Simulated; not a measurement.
# BC3OH9, PBE: a self-consistent calculation at fixed positions

Program: an electronic-structure code (development build), plane waves with its own PAW datasets. The system is an isolated atom, molecule or cluster in a periodic box.

## Input

Lengths are in Å, energies in eV and positions fractional. Keys for the starting density, mixing and convergence are left out.

```yaml
crystal:
  lattice:
    - [16.947655, 0.0, 0.0]
    - [0.0, 16.401854, 0.0]
    - [0.0, 0.0, 15.350481]
  atoms:
    - { symbol: B, position: [0.467155495, 0.515174249, 0.477536361] }
    - { symbol: C, position: [0.52046121, 0.528600441, 0.57100452] }
    - { symbol: O, position: [0.529175725, 0.451797095, 0.603539532] }
    - { symbol: C, position: [0.596110543, 0.428929451, 0.570545744] }
    - { symbol: C, position: [0.402322457, 0.575039339, 0.451171353] }
    - { symbol: H, position: [0.493169918, 0.469648007, 0.429531615] }
    - { symbol: H, position: [0.470408462, 0.561987869, 0.614236674] }
    - { symbol: H, position: [0.564482865, 0.571698553, 0.560641195] }
    - { symbol: H, position: [0.650591628, 0.457769046, 0.577624631] }
    - { symbol: H, position: [0.622480607, 0.361035569, 0.593090044] }
    - { symbol: H, position: [0.593305143, 0.421941541, 0.497251382] }
    - { symbol: H, position: [0.412379333, 0.638964431, 0.450897419] }
    - { symbol: H, position: [0.349408372, 0.568263763, 0.504102722] }
    - { symbol: H, position: [0.375788023, 0.557573981, 0.385763326] }
kpoints:
  mp_grid: { grid: [1, 1, 1], shift: [0.0, 0.0, 0.0] }
magnetization:
  spin_polarized: false
scf:
  occupations: { method: gaussian, width: 0.0141 }
  lower_state_search: "off"
hamiltonian:
  pseudopotentials: { kind: paw }
  xc: pbe
total_charge: -1
basis:
  ecutwfc: 420
```

## Result

- Free energy: -1618.0475 eV per cell, -115.5748 eV per atom (its zero depends on the PAW datasets)
- Energy extrapolated to zero smearing: -1618.0435 eV per cell
- Valence electrons: 31
- k-points at the start of the run: 1
- Spin: not polarised

Electrons near each atom are the smooth valence density's integral over a sphere (radii in Å: B 1.15, C 1.06, O 0.95, H 0.66). The spheres may overlap, only waves up to 11 Å⁻¹ are summed, and the values aren't ionic charges.

| Atom | Electrons |
|---|---|
| B 1 | 3.44 |
| C 2 | 4.77 |
| O 3 | 6.16 |
| C 4 | 5.03 |
| C 5 | 4.49 |
| H 6 | 0.84 |
| H 7 | 0.76 |
| H 8 | 0.94 |
| H 9 | 0.95 |
| H 10 | 0.73 |
| H 11 | 0.85 |
| H 12 | 0.90 |
| H 13 | 0.73 |
| H 14 | 0.82 |

Long-wave Fourier components of the smooth valence density, as its integral over the cell times exp(-iG·r), in electrons:

| h k l | d, Å | Re | Im |
|---|---|---|---|
| 1 0 0 | 16.948 | -26.3 | 1.17 |
| 0 1 0 | 16.402 | -27.4 | 0.00 |
| 0 0 1 | 15.351 | -26.5 | 6.03 |
| 1 1 0 | 11.786 | 28.1 | -0.86 |
| 1 -1 0 | 11.786 | 19.9 | -1.14 |
| 1 0 1 | 11.377 | 19.1 | -6.40 |
| 1 0 -1 | 11.377 | 26.9 | 4.93 |
| 0 1 1 | 11.208 | 26.5 | -5.80 |
| 0 1 -1 | 11.208 | 21.4 | 5.36 |
| 1 1 1 | 9.348 | -23.2 | 6.42 |
| 1 1 -1 | 9.348 | -25.9 | -4.82 |
| 1 -1 1 | 9.348 | -11.8 | 5.48 |
| 1 -1 -1 | 9.348 | -22.7 | -4.35 |
| 2 0 0 | 8.474 | 17.0 | -2.13 |

This state isn't known to be the ground state.
